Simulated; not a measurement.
# Ag2O4Al2, PBE: a self-consistent calculation at fixed positions

Program: an electronic-structure code (development build), plane waves with its own PAW datasets. The cell matches entry 1509232 of the Crystallography Open Database, at 1.010 times its volume per atom.

## Input

Lengths are in Å, energies in eV and positions fractional. Keys for the starting density, mixing and convergence are left out.

```yaml
crystal:
  lattice:
    - [2.906127, 0.0, 0.0]
    - [-1.453063, 2.51678, 0.0]
    - [0.0, 0.0, 12.261727]
  atoms:
    - { symbol: Ag, position: [0.3333, 0.6667, 0.25] }
    - { symbol: Ag, position: [0.6666, 0.3333, 0.75] }
    - { symbol: O, position: [0.3333, 0.6667, 0.0781] }
    - { symbol: O, position: [0.6666, 0.3333, 0.5781] }
    - { symbol: O, position: [0.3333, 0.6667, 0.4219] }
    - { symbol: O, position: [0.6667, 0.3334, 0.9219] }
    - { symbol: Al, position: [0.0, 0.0, 0.0] }
    - { symbol: Al, position: [0.0, 0.0, 0.5] }
kpoints:
  mp_grid: { grid: [7, 7, 2], shift: [0.0, 0.0, 0.0] }
magnetization:
  spin_polarized: false
scf:
  occupations: { method: fermi_dirac }
  lower_state_search: "off"
hamiltonian:
  pseudopotentials: { kind: paw }
  xc: pbe
basis:
  ecutwfc: 420
```

## Result

- Free energy: -18531.5034 eV per cell, -2316.4379 eV per atom (its zero depends on the PAW datasets)
- Energy extrapolated to zero smearing: -18531.5033 eV per cell
- Valence electrons: 68
- k-points at the start of the run: 50
- Spin: not polarised

Electrons near each atom are the smooth valence density's integral over a sphere (radii in Å: Ag 1.40, O 0.95, Al 1.40). The spheres may overlap, only waves up to 11 Å⁻¹ are summed, and the values aren't ionic charges.

| Atom | Electrons |
|---|---|
| Ag 1 | 18.16 |
| Ag 2 | 18.16 |
| O 3 | 5.81 |
| O 4 | 5.81 |
| O 5 | 5.81 |
| O 6 | 5.81 |
| Al 7 | 3.64 |
| Al 8 | 3.64 |

Long-wave Fourier components of the smooth valence density, as the integral over the cell of the density times exp(-iG·r), in electrons:

| h k l | d, Å | Re | Im |
|---|---|---|---|
| 0 0 2 | 6.131 | -17.5 | 0.00 |
| 0 0 4 | 3.065 | 19.8 | 0.00 |
| 1 0 0 | 2.517 | -18.5 | 0.00 |
| 0 1 0 | 2.517 | -18.5 | 0.00 |
| 1 -1 0 | 2.517 | -18.5 | -0.01 |
| 1 0 1 | 2.465 | -24.8 | -0.01 |
| 1 0 -1 | 2.465 | 24.8 | 0.01 |
| 0 1 1 | 2.465 | 24.8 | 0.00 |
| 0 1 -1 | 2.465 | -24.8 | 0.00 |
| 1 -1 1 | 2.465 | 24.8 | 0.01 |
| 1 -1 -1 | 2.465 | -24.8 | -0.01 |
| 1 0 2 | 2.328 | 6.07 | 0.00 |
| 1 0 -2 | 2.328 | 6.08 | 0.00 |
| 0 1 2 | 2.328 | 6.07 | 0.00 |

This state isn't known to be the ground state.
